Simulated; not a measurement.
# YRh3B, PBE: a self-consistent calculation at fixed positions

Program: an electronic-structure code (development build), plane waves with its own PAW datasets. The cell is strained, with displaced atoms. It was generated, and needn't be a real material.

## Input

Lengths are in Å, energies in eV and positions fractional. Keys for the starting density, mixing and convergence are left out.

```yaml
crystal:
  lattice:
    - [4.144141, 0.025709, -0.009264]
    - [0.025709, 4.226668, 0.046277]
    - [-0.009264, 0.046277, 4.095171]
  atoms:
    - { symbol: "Y", position: [0.008078, 0.00062, 0.013081] }
    - { symbol: Rh, position: [0.993168, 0.488148, 0.468431] }
    - { symbol: Rh, position: [0.496522, 0.000862, 0.500571] }
    - { symbol: Rh, position: [0.501812, 0.492846, 0.955694] }
    - { symbol: B, position: [0.512493, 0.501608, 0.475598] }
kpoints:
  mp_grid: { grid: [4, 4, 5], shift: [0.5, 0.5, 0.5] }
magnetization:
  spin_polarized: false
scf:
  occupations: { method: fermi_dirac, width: 0.0596 }
  lower_state_search: "off"
hamiltonian:
  pseudopotentials: { kind: paw }
  xc: pbe
basis:
  ecutwfc: 420
```

## Result

- Free energy: -23216.8396 eV per cell, -4643.3679 eV per atom (its zero depends on the PAW datasets)
- Energy extrapolated to zero smearing: -23216.8193 eV per cell
- Valence electrons: 65
- k-points at the start of the run: 40
- Spin: not polarised

Electrons near each atom are the smooth valence density's integral over a sphere (radii in Å: Y 1.40, Rh 1.40, B 1.15). The spheres may overlap, only waves up to 11 Å⁻¹ are summed, and the values aren't ionic charges.

| Atom | Electrons |
|---|---|
| Y 1 | 9.05 |
| Rh 2 | 16.55 |
| Rh 3 | 16.50 |
| Rh 4 | 16.58 |
| B 5 | 3.56 |

Long-wave Fourier components of the smooth valence density, as its integral over the cell times exp(-iG·r), in electrons:

| h k l | d, Å | Re | Im |
|---|---|---|---|
| 0 1 0 | 4.226 | -8.00 | -1.68 |
| 1 0 0 | 4.144 | -8.01 | 0.23 |
| 0 0 1 | 4.094 | -8.23 | 0.19 |
| 1 1 0 | 2.977 | -4.06 | -1.50 |
| 0 1 1 | 2.974 | -3.99 | -0.70 |
| 1 -1 0 | 2.941 | -4.12 | -0.90 |
| 1 0 -1 | 2.919 | -3.57 | 4.75 |
| 0 1 -1 | 2.908 | -3.93 | 1.35 |
| 1 0 1 | 2.906 | -3.47 | -5.67 |
| 1 1 1 | 2.422 | 28.0 | 4.89 |
| 1 -1 -1 | 2.410 | 28.0 | -4.18 |
| 1 1 -1 | 2.394 | 28.2 | -2.27 |
| 1 -1 1 | 2.367 | 27.7 | 2.93 |
| 0 2 0 | 2.113 | 25.3 | 1.59 |

This state isn't known to be the ground state.
